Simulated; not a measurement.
# TmN, PBE +U with spin-orbit coupling: a self-consistent calculation at fixed positions

Program: an electronic-structure code (development build), plane waves with its own PAW datasets. The cell matches entry 9008751 of the Crystallography Open Database, at 1.010 times its volume per atom.

## Input

Lengths are in Å, energies in eV and positions fractional. Keys for the starting density, mixing and convergence are left out.

```yaml
crystal:
  lattice:
    - [0.0, 2.41224, 2.41224]
    - [2.41224, 0.0, 2.41224]
    - [2.41224, 2.41224, 0.0]
  atoms:
    - { symbol: Tm, position: [0.0, 0.0, 0.0], spin: 2, spin_axis: [0.70711, 0.70711, 0.0] }
    - { symbol: "N", position: [0.5, 0.5, 0.5] }
kpoints:
  mp_grid: { grid: [6, 6, 6], shift: [0.0, 0.0, 0.0] }
magnetization:
  noncollinear: true
  spin_orbit: true
scf:
  occupations: { method: cold, width: 0.0451 }
hamiltonian:
  pseudopotentials: { kind: paw_fr }
  xc: pbe
  hubbard:
    sites: [{ species: Tm, l: f, u_eff: 5.64 }]
    projectors: all-electron-ortho-atomic
basis:
  ecutwfc: 420
```

## Result

- Free energy: -13313.1407 eV per cell, -6656.5704 eV per atom (its zero depends on the PAW datasets)
- Energy extrapolated to zero smearing: -13313.1407 eV per cell
- Valence electrons: 28
- k-points at the start of the run: 46
- Spin: spinor wavefunctions
- Total spin moment of the cell: about (1.1, 1.1, 0.0) μB

Electrons near each atom are the smooth valence density's integral over a sphere (radii in Å: Tm 1.40, N 1.02). The spheres may overlap, only waves up to 11 Å⁻¹ are summed, and the values aren't ionic charges. The spin moments are the program's own, under a smooth weight round each atom that overlaps its neighbours', so an atom can show some of a neighbour's spin and they needn't add up to the total.

| Atom | Electrons | Spin moment (x, y, z), μB |
|---|---|---|
| Tm 1 | 20.85 | 1.01, 1.01, 0.00 |
| N 2 | 4.85 | 0.02, 0.02, 0.00 |

Eigenvalues of the Hubbard occupation matrices (spin and orbital together):

- Tm 1 4f: 0.02 0.02 1.00 1.00 1.00 1.00 1.00 1.00 1.00 1.00 1.00 1.00 1.00 1.00

Long-wave Fourier components of the smooth valence density, as its integral over the cell times exp(-iG·r), in electrons:

| h k l | d, Å | Re | Im |
|---|---|---|---|
| 0 0 1 | 2.785 | 11.6 | 0.00 |
| 0 1 0 | 2.785 | 11.6 | 0.00 |
| 1 0 0 | 2.785 | 11.6 | 0.00 |
| 1 1 1 | 2.785 | 11.6 | 0.00 |
| 0 1 1 | 2.412 | 16.3 | 0.00 |
| 1 0 1 | 2.412 | 16.3 | 0.00 |
| 1 1 0 | 2.412 | 16.3 | 0.00 |
| 0 1 -1 | 1.706 | 11.0 | 0.00 |
| 1 0 -1 | 1.706 | 11.0 | 0.00 |
| 1 1 2 | 1.706 | 11.0 | 0.00 |
| 1 2 1 | 1.706 | 11.0 | 0.00 |
| 1 -1 0 | 1.706 | 11.0 | 0.00 |
| 2 1 1 | 1.706 | 11.0 | 0.00 |
| 0 1 2 | 1.455 | 6.77 | 0.00 |

This state isn't known to be the ground state. An open f shell has many self-consistent states, and a run often ends in a higher one.
